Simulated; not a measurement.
# C4O8H4, PBE: a self-consistent calculation at fixed positions

Program: an electronic-structure code (development build), plane waves with its own PAW datasets. The cell is a slab in vacuum. It was generated, and needn't be a real material.

## Input

Lengths are in Å, energies in eV and positions fractional. Keys for the starting density, mixing and convergence are left out.

```yaml
crystal:
  lattice:
    - [5.428467, 0.0, 0.0]
    - [-2.499941, -5.000067, 0.0]
    - [0.0, 0.0, 19.122946]
  atoms:
    - { symbol: C, position: [0.145795, 0.002455, 0.079147] }
    - { symbol: C, position: [0.8337, 0.499894, 0.239414] }
    - { symbol: C, position: [0.842463, 0.998723, 0.084856] }
    - { symbol: C, position: [0.141584, 0.517306, 0.245062] }
    - { symbol: O, position: [0.164108, 0.832492, 0.110766] }
    - { symbol: O, position: [0.817078, 0.682877, 0.274491] }
    - { symbol: O, position: [0.830417, 0.16936, 0.050169] }
    - { symbol: O, position: [0.161944, 0.336646, 0.209106] }
    - { symbol: O, position: [0.314622, 0.199435, 0.042931] }
    - { symbol: O, position: [0.668864, 0.307254, 0.201855] }
    - { symbol: O, position: [0.673384, 0.802462, 0.122501] }
    - { symbol: O, position: [0.303506, 0.700895, 0.282721] }
    - { symbol: H, position: [0.422794, 0.809438, 0.118564] }
    - { symbol: H, position: [0.554482, 0.698272, 0.28157] }
    - { symbol: H, position: [0.570491, 0.193202, 0.043119] }
    - { symbol: H, position: [0.41448, 0.31328, 0.202988] }
kpoints:
  mp_grid: { grid: [4, 4, 1], shift: [0.5, 0.0, 0.0] }
magnetization:
  spin_polarized: false
scf:
  occupations: { method: cold, width: 0.1259 }
  lower_state_search: "off"
hamiltonian:
  pseudopotentials: { kind: paw }
  xc: pbe
basis:
  ecutwfc: 420
```

## Result

- Free energy: -5599.7367 eV per cell, -349.9835 eV per atom (its zero depends on the PAW datasets)
- Energy extrapolated to zero smearing: -5599.7367 eV per cell
- Valence electrons: 68
- k-points at the start of the run: 8
- Spin: not polarised

Electrons near each atom are the smooth valence density's integral over a sphere (radii in Å: C 1.06, O 0.95, H 0.66). The spheres may overlap, only waves up to 11 Å⁻¹ are summed, and the values aren't ionic charges.

| Atom | Electrons |
|---|---|
| C 1 | 5.85 |
| C 2 | 5.43 |
| C 3 | 5.69 |
| C 4 | 5.53 |
| O 5 | 6.08 |
| O 6 | 5.91 |
| O 7 | 6.03 |
| O 8 | 5.91 |
| O 9 | 5.89 |
| O 10 | 5.90 |
| O 11 | 5.88 |
| O 12 | 5.95 |
| H 13 | 0.52 |
| H 14 | 0.52 |
| H 15 | 0.51 |
| H 16 | 0.52 |

Long-wave Fourier components of the smooth valence density, as its integral over the cell times exp(-iG·r), in electrons:

| h k l | d, Å | Re | Im |
|---|---|---|---|
| 0 0 1 | 19.123 | 30.4 | -49.1 |
| 0 0 2 | 9.562 | -14.1 | -28.7 |
| 0 0 3 | 6.374 | -2.93 | -0.69 |
| 0 1 0 | 5.000 | 0.21 | 0.64 |
| 1 0 0 | 4.855 | 5.90 | 0.09 |
| 0 1 1 | 4.837 | 17.0 | 0.06 |
| 0 1 -1 | 4.837 | 7.00 | -14.5 |
| 0 0 4 | 4.781 | 9.86 | -14.1 |
| 1 0 1 | 4.706 | 3.43 | -4.12 |
| 1 0 -1 | 4.706 | 2.18 | 4.47 |
| 1 -1 0 | 4.684 | 0.43 | -0.14 |
| 1 -1 1 | 4.550 | 3.82 | 1.67 |
| 1 -1 -1 | 4.550 | 3.80 | -2.12 |
| 0 1 2 | 4.431 | 15.8 | -19.3 |

This state isn't known to be the ground state.
